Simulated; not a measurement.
# B2Fe2Nb, HSE06: a self-consistent calculation at fixed positions

Program: an electronic-structure code (development build), plane waves with its own PAW datasets. The cell is a known structure type with other elements put in, then strained and with its atoms displaced. It was generated, and needn't be a real material.

## Input

Lengths are in Å, energies in eV and positions fractional. Keys for the starting density, mixing and convergence are left out.

```yaml
crystal:
  lattice:
    - [0.005927, 3.463471, -0.001822]
    - [3.379097, 0.005927, -0.020424]
    - [1.719783, 1.737133, -4.493338]
  atoms:
    - { symbol: B, position: [0.38717, 0.380107, 0.256408] }
    - { symbol: B, position: [0.661081, 0.666381, 0.730996] }
    - { symbol: Fe, position: [0.773372, 0.275111, 0.509899] }
    - { symbol: Fe, position: [0.256892, 0.682767, 0.523572] }
    - { symbol: Nb, position: [0.960372, 0.021258, 0.050579] }
kpoints:
  mp_grid: { grid: [3, 3, 2], shift: [0, 0, 0] }
magnetization:
  spin_polarized: false
scf:
  occupations: { method: fermi_dirac }
hamiltonian:
  pseudopotentials: { kind: paw }
  xc: hse06
basis:
  ecutwfc: 420
```

## Result

The hybrid ran on the mesh above. Its free energy and density were then corrected to a 6×6×4 mesh, by adding the change that a PBE run showed between the two meshes.

- Free energy: -13822.4603 eV per cell, -2764.4921 eV per atom (its zero depends on the PAW datasets)
- Valence electrons: 51
- k-points at the start of the run: 10
- Spin: not polarised

Electrons near each atom are the smooth valence density's integral over a sphere (radii in Å: B 1.15, Fe 1.40, Nb 1.40). The spheres may overlap, only waves up to 11 Å⁻¹ are summed, and the values aren't ionic charges.

| Atom | Electrons |
|---|---|
| B 1 | 3.12 |
| B 2 | 3.18 |
| Fe 3 | 17.01 |
| Fe 4 | 17.00 |
| Nb 5 | 11.18 |

Long-wave Fourier components of the smooth valence density, as its integral over the cell times exp(-iG·r), in electrons:

| h k l | d, Å | Re | Im |
|---|---|---|---|
| 0 0 1 | 4.482 | -18.6 | -0.10 |
| 1 0 1 | 3.232 | 4.89 | -0.19 |
| 1 0 0 | 3.230 | 6.29 | 2.00 |
| 0 1 1 | 3.175 | 10.0 | -2.75 |
| 0 1 0 | 3.149 | -1.55 | -1.57 |
| 1 1 1 | 2.423 | -12.3 | -0.19 |
| 1 -1 0 | 2.414 | -12.3 | 6.24 |
| 1 0 2 | 2.264 | 4.79 | -1.60 |
| 1 0 -1 | 2.261 | 3.26 | 2.16 |
| 0 1 2 | 2.252 | 0.54 | -2.89 |
| 0 0 2 | 2.241 | 20.2 | -6.64 |
| 0 1 -1 | 2.225 | 11.4 | 1.95 |
| 1 1 2 | 2.140 | 20.5 | -4.98 |
| 1 -1 -1 | 2.133 | 20.2 | 0.48 |

This state isn't known to be the ground state.
